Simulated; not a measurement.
# Tl2Os2S4, r2SCAN with spin-orbit coupling: a self-consistent calculation at fixed positions

Program: an electronic-structure code (development build), plane waves with its own PAW datasets. The cell is a known structure type with other elements put in, at an estimated volume. It was generated, and needn't be a real material.

## Input

Lengths are in Å, energies in eV and positions fractional. Keys for the starting density, mixing and convergence are left out.

```yaml
crystal:
  lattice:
    - [0.0, 5.343095, 0.0]
    - [5.865352, -2.671547, 0.0]
    - [2.755209, 2.671547, -6.12631]
  atoms:
    - { symbol: Tl, position: [0.034, 0.709, 0.641] }
    - { symbol: Tl, position: [0.966, 0.291, 0.359] }
    - { symbol: Os, position: [0.254, 0.0, 0.0], spin: 2, spin_axis: [0.38113, 0.36955, -0.84745] }
    - { symbol: Os, position: [0.746, 0.0, 0.0], spin: 2, spin_axis: [0.38113, 0.36955, -0.84745] }
    - { symbol: S, position: [0.259, 0.219, 0.701] }
    - { symbol: S, position: [0.741, 0.781, 0.299] }
    - { symbol: S, position: [0.416, 0.74, 0.908] }
    - { symbol: S, position: [0.584, 0.26, 0.092] }
kpoints:
  mp_grid: { grid: [4, 4, 3], shift: [0.5, 0.5, 0.0] }
magnetization:
  noncollinear: true
  spin_orbit: true
scf:
  occupations: { method: fermi_dirac }
hamiltonian:
  pseudopotentials: { kind: paw_fr }
  xc: r2scan
basis:
  ecutwfc: 500
```

## Result

- Free energy: -49220.5877 eV per cell, -6152.5735 eV per atom (its zero depends on the PAW datasets)
- Energy extrapolated to zero smearing: -49220.5172 eV per cell
- Valence electrons: 82
- k-points at the start of the run: 24
- Spin: spinor wavefunctions, with every site's spin moment under 0.01 μB

Electrons near each atom are the smooth valence density's integral over a sphere (radii in Å: Tl 1.40, Os 1.40, S 1.32). The spheres may overlap, only waves up to 11 Å⁻¹ are summed, and the values aren't ionic charges.

| Atom | Electrons |
|---|---|
| Tl 1 | 11.15 |
| Tl 2 | 11.15 |
| Os 3 | 15.14 |
| Os 4 | 15.14 |
| S 5 | 5.42 |
| S 6 | 5.42 |
| S 7 | 5.51 |
| S 8 | 5.51 |

Long-wave Fourier components of the smooth valence density, as its integral over the cell times exp(-iG·r), in electrons:

| h k l | d, Å | Re | Im |
|---|---|---|---|
| 0 0 1 | 6.126 | 19.0 | 0.00 |
| 0 1 0 | 5.349 | 22.2 | 0.00 |
| 0 1 1 | 5.230 | 16.6 | 0.00 |
| 1 0 1 | 4.758 | -5.01 | 0.00 |
| 1 -1 0 | 4.758 | -5.01 | 0.00 |
| 1 0 0 | 4.200 | 9.94 | 0.00 |
| 1 -1 1 | 4.200 | 9.94 | 0.00 |
| 1 -1 -1 | 3.431 | -9.47 | 0.00 |
| 1 0 2 | 3.431 | -9.47 | 0.00 |
| 0 1 -1 | 3.398 | 31.2 | 0.00 |
| 0 1 2 | 3.307 | 25.0 | 0.00 |
| 1 1 1 | 3.138 | -3.72 | 0.00 |
| 1 -2 0 | 3.138 | -3.72 | 0.00 |
| 0 0 2 | 3.063 | 13.4 | 0.00 |

This state isn't known to be the ground state.
